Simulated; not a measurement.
# CsCrCl3, a composed functional: a self-consistent calculation at fixed positions

Program: an electronic-structure code (development build), plane waves with its own PAW datasets. The cell is a known structure type with other elements put in, at an estimated volume. It was generated, and needn't be a real material.

## Input

Lengths are in Å, energies in eV and positions fractional. Keys for the starting density, mixing and convergence are left out.

```yaml
crystal:
  lattice:
    - [5.08178508, 0.0, 0.0]
    - [0.0, 5.08178508, 0.0]
    - [0.0, 0.0, 5.08178508]
  atoms:
    - { symbol: Cs, position: [0.0, 0.0, 0.0] }
    - { symbol: Cr, position: [0.5, 0.5, 0.5] }
    - { symbol: Cl, position: [0.0, 0.5, 0.5] }
    - { symbol: Cl, position: [0.5, 0.0, 0.5] }
    - { symbol: Cl, position: [0.5, 0.5, 0.0] }
kpoints:
  mp_grid: { grid: [4, 4, 4], shift: [0.0, 0.0, 0.0] }
magnetization:
  spin_polarized: false
scf:
  occupations: { method: fermi_dirac }
  lower_state_search: "off"
hamiltonian:
  pseudopotentials: { kind: paw }
  xc: { exchange: rpw86, correlation: pbe }
basis:
  ecutwfc: 420
```

## Result

- Free energy: -12416.7037 eV per cell, -2483.3407 eV per atom (its zero depends on the PAW datasets)
- Energy extrapolated to zero smearing: -12416.5364 eV per cell
- Valence electrons: 44
- k-points at the start of the run: 10
- Spin: not polarised

Electrons near each atom are the smooth valence density's integral over a sphere (radii in Å: Cs 1.40, Cr 1.40, Cl 1.28). The spheres may overlap, only waves up to 11 Å⁻¹ are summed, and the values aren't ionic charges.

| Atom | Electrons |
|---|---|
| Cs 1 | 6.68 |
| Cr 2 | 12.90 |
| Cl 3 | 6.23 |
| Cl 4 | 6.23 |
| Cl 5 | 6.23 |

Long-wave Fourier components of the smooth valence density, as its integral over the cell times exp(-iG·r), in electrons:

| h k l | d, Å | Re | Im |
|---|---|---|---|
| 0 0 1 | 5.082 | -11.4 | 0.00 |
| 0 1 0 | 5.082 | -11.4 | 0.00 |
| 1 0 0 | 5.082 | -11.4 | 0.00 |
| 0 1 1 | 3.593 | 9.95 | 0.00 |
| 0 1 -1 | 3.593 | 9.95 | 0.00 |
| 1 0 1 | 3.593 | 9.95 | 0.00 |
| 1 0 -1 | 3.593 | 9.95 | 0.00 |
| 1 1 0 | 3.593 | 9.95 | 0.00 |
| 1 -1 0 | 3.593 | 9.95 | 0.00 |
| 1 1 1 | 2.934 | 3.87 | 0.00 |
| 1 1 -1 | 2.934 | 3.87 | 0.00 |
| 1 -1 1 | 2.934 | 3.87 | 0.00 |
| 1 -1 -1 | 2.934 | 3.87 | 0.00 |
| 0 0 2 | 2.541 | 18.2 | 0.00 |

This state isn't known to be the ground state.
